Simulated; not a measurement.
# Ir3CuB, PBE: a self-consistent calculation at fixed positions

Program: an electronic-structure code (development build), plane waves with its own PAW datasets. The cell is a known structure type with other elements put in, at an estimated volume. It was generated, and needn't be a real material.

## Input

Lengths are in Å, energies in eV and positions fractional. Keys for the starting density, mixing and convergence are left out.

```yaml
crystal:
  lattice:
    - [3.884797, 0.0, 0.0]
    - [0.0, 3.884797, 0.0]
    - [0.0, 0.0, 3.884797]
  atoms:
    - { symbol: Ir, position: [0.0, 0.5, 0.5] }
    - { symbol: Ir, position: [0.5, 0.0, 0.5] }
    - { symbol: Ir, position: [0.5, 0.5, 0.0] }
    - { symbol: Cu, position: [0.0, 0.0, 0.0] }
    - { symbol: B, position: [0.5, 0.5, 0.5] }
kpoints:
  mp_grid: { grid: [5, 5, 5], shift: [0.5, 0.5, 0.5] }
magnetization:
  spin_polarized: false
scf:
  occupations: { method: fermi_dirac }
  lower_state_search: "off"
hamiltonian:
  pseudopotentials: { kind: paw }
  xc: pbe
basis:
  ecutwfc: 420
```

## Result

- Free energy: -42584.7121 eV per cell, -8516.9424 eV per atom (its zero depends on the PAW datasets)
- Energy extrapolated to zero smearing: -42584.6395 eV per cell
- Valence electrons: 73
- k-points at the start of the run: 10
- Spin: not polarised

Electrons near each atom are the smooth valence density's integral over a sphere (radii in Å: Ir 1.40, Cu 1.40, B 1.15). The spheres may overlap, only waves up to 11 Å⁻¹ are summed, and the values aren't ionic charges.

| Atom | Electrons |
|---|---|
| Ir 1 | 16.56 |
| Ir 2 | 16.56 |
| Ir 3 | 16.56 |
| Cu 4 | 18.82 |
| B 5 | 4.95 |

Long-wave Fourier components of the smooth valence density, as its integral over the cell times exp(-iG·r), in electrons:

| h k l | d, Å | Re | Im |
|---|---|---|---|
| 0 0 1 | 3.885 | 1.99 | 0.00 |
| 0 1 0 | 3.885 | 1.99 | 0.00 |
| 1 0 0 | 3.885 | 1.99 | 0.00 |
| 0 1 1 | 2.747 | 6.15 | 0.00 |
| 0 1 -1 | 2.747 | 6.15 | 0.00 |
| 1 0 1 | 2.747 | 6.15 | 0.00 |
| 1 0 -1 | 2.747 | 6.15 | 0.00 |
| 1 1 0 | 2.747 | 6.15 | 0.00 |
| 1 -1 0 | 2.747 | 6.15 | 0.00 |
| 1 1 1 | 2.243 | 32.2 | 0.00 |
| 1 1 -1 | 2.243 | 32.2 | 0.00 |
| 1 -1 1 | 2.243 | 32.2 | 0.00 |
| 1 -1 -1 | 2.243 | 32.2 | 0.00 |
| 0 0 2 | 1.942 | 27.8 | 0.00 |

This state isn't known to be the ground state.
